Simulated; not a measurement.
# Hg6Sc2, r2SCAN: a self-consistent calculation at fixed positions

Program: an electronic-structure code (development build), plane waves with its own PAW datasets. The cell is strained, with displaced atoms. It was generated, and needn't be a real material.

## Input

Lengths are in Å, energies in eV and positions fractional. Keys for the starting density, mixing and convergence are left out.

```yaml
crystal:
  lattice:
    - [6.390858, -0.024073, 0.047505]
    - [-3.216277, 5.450667, -0.127181]
    - [0.035519, -0.089295, 4.75638]
  atoms:
    - { symbol: Hg, position: [0.810551, 0.658908, 0.242933] }
    - { symbol: Hg, position: [0.135035, 0.859336, 0.740036] }
    - { symbol: Hg, position: [0.32682, 0.163785, 0.238674] }
    - { symbol: Hg, position: [0.202752, 0.36033, 0.760424] }
    - { symbol: Hg, position: [0.904815, 0.226572, 0.309456] }
    - { symbol: Hg, position: [0.689469, 0.873717, 0.782642] }
    - { symbol: Sc, position: [0.328755, 0.663948, 0.284792] }
    - { symbol: Sc, position: [0.700733, 0.362148, 0.748164] }
kpoints:
  mp_grid: { grid: [4, 4, 4], shift: [0.0, 0.0, 0.5] }
magnetization:
  spin_polarized: false
scf:
  occupations: { method: fermi_dirac, width: 0.0346 }
  lower_state_search: "off"
hamiltonian:
  pseudopotentials: { kind: paw }
  xc: r2scan
basis:
  ecutwfc: 500
```

## Result

- Free energy: -87249.3617 eV per cell, -10906.1702 eV per atom (its zero depends on the PAW datasets)
- Energy extrapolated to zero smearing: -87249.3493 eV per cell
- Valence electrons: 142
- k-points at the start of the run: 32
- Spin: not polarised

Electrons near each atom are the smooth valence density's integral over a sphere (radii in Å: Hg 1.40, Sc 1.40). The spheres may overlap, only waves up to 11 Å⁻¹ are summed, and the values aren't ionic charges.

| Atom | Electrons |
|---|---|
| Hg 1 | 18.74 |
| Hg 2 | 18.73 |
| Hg 3 | 18.72 |
| Hg 4 | 18.79 |
| Hg 5 | 18.79 |
| Hg 6 | 18.70 |
| Sc 7 | 9.45 |
| Sc 8 | 9.45 |

Long-wave Fourier components of the smooth valence density, as its integral over the cell times exp(-iG·r), in electrons:

| h k l | d, Å | Re | Im |
|---|---|---|---|
| 1 -1 0 | 5.526 | 15.6 | 0.02 |
| 1 0 0 | 5.492 | 15.6 | -2.29 |
| 0 1 0 | 5.436 | 3.54 | -4.07 |
| 0 0 1 | 4.753 | -2.65 | 0.99 |
| 1 -1 1 | 3.662 | -4.52 | -2.02 |
| 0 1 -1 | 3.647 | 13.2 | -2.95 |
| 1 0 -1 | 3.606 | -11.6 | 0.66 |
| 1 0 1 | 3.583 | 1.23 | 0.40 |
| 1 -1 -1 | 3.548 | 16.1 | -4.00 |
| 0 1 1 | 3.513 | -10.7 | 11.2 |
| 2 -1 0 | 3.195 | -10.5 | -2.80 |
| 1 -2 0 | 3.162 | -11.6 | -6.93 |
| 1 1 0 | 3.143 | -15.6 | -4.44 |
| 2 -2 0 | 2.763 | -45.3 | -7.42 |

This state isn't known to be the ground state.
